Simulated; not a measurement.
# MnSnIr, r2SCAN: a self-consistent calculation at fixed positions

Program: an electronic-structure code (development build), plane waves with its own PAW datasets. The cell is strained, with displaced atoms. It was generated, and needn't be a real material.

## Input

Lengths are in Å, energies in eV and positions fractional. Keys for the starting density, mixing and convergence are left out.

```yaml
crystal:
  lattice:
    - [0.087345, 3.188102, 3.097253]
    - [3.072207, 0.009428, 3.17517]
    - [3.08975, 3.28356, -0.008114]
  atoms:
    - { symbol: Mn, position: [0.002963, 0.005359, 0.075399] }
    - { symbol: Sn, position: [0.311656, 0.226301, 0.189566] }
    - { symbol: Ir, position: [0.434615, 0.481937, 0.519699] }
kpoints:
  mp_grid: { grid: [5, 5, 5], shift: [0.5, 0.5, 0.5] }
magnetization:
  spin_polarized: false
scf:
  occupations: { method: fermi_dirac, width: 0.024 }
  lower_state_search: "off"
hamiltonian:
  pseudopotentials: { kind: paw }
  xc: r2scan
basis:
  ecutwfc: 500
```

## Result

- Free energy: -21887.5032 eV per cell, -7295.8344 eV per atom (its zero depends on the PAW datasets)
- Energy extrapolated to zero smearing: -21887.4962 eV per cell
- Valence electrons: 46
- k-points at the start of the run: 63
- Spin: not polarised

Electrons near each atom are the smooth valence density's integral over a sphere (radii in Å: Mn 1.40, Sn 1.40, Ir 1.40). The spheres may overlap, only waves up to 11 Å⁻¹ are summed, and the values aren't ionic charges.

| Atom | Electrons |
|---|---|
| Mn 1 | 14.35 |
| Sn 2 | 12.62 |
| Ir 3 | 15.89 |

Long-wave Fourier components of the smooth valence density, as the integral over the cell of the density times exp(-iG·r), in electrons:

| h k l | d, Å | Re | Im |
|---|---|---|---|
| 0 0 1 | 3.661 | 2.10 | -12.6 |
| 1 1 1 | 3.654 | -2.22 | -1.13 |
| 0 1 0 | 3.636 | 1.25 | -11.1 |
| 1 0 0 | 3.518 | -2.66 | -13.3 |
| 1 0 1 | 3.229 | 11.1 | -2.05 |
| 1 1 0 | 3.139 | 11.4 | 6.67 |
| 0 1 1 | 3.035 | 12.0 | -9.42 |
| 0 1 -1 | 2.282 | 20.7 | 3.93 |
| 1 1 2 | 2.250 | 16.4 | -2.14 |
| 2 1 1 | 2.220 | 17.4 | -0.82 |
| 1 2 1 | 2.208 | 18.4 | 0.63 |
| 1 -1 0 | 2.175 | 19.5 | -0.93 |
| 1 0 -1 | 2.157 | 17.1 | 2.90 |
| 1 0 2 | 1.960 | -2.99 | -2.29 |

This state isn't known to be the ground state. Spin polarisation was switched off, and a magnetic state may lie much lower.
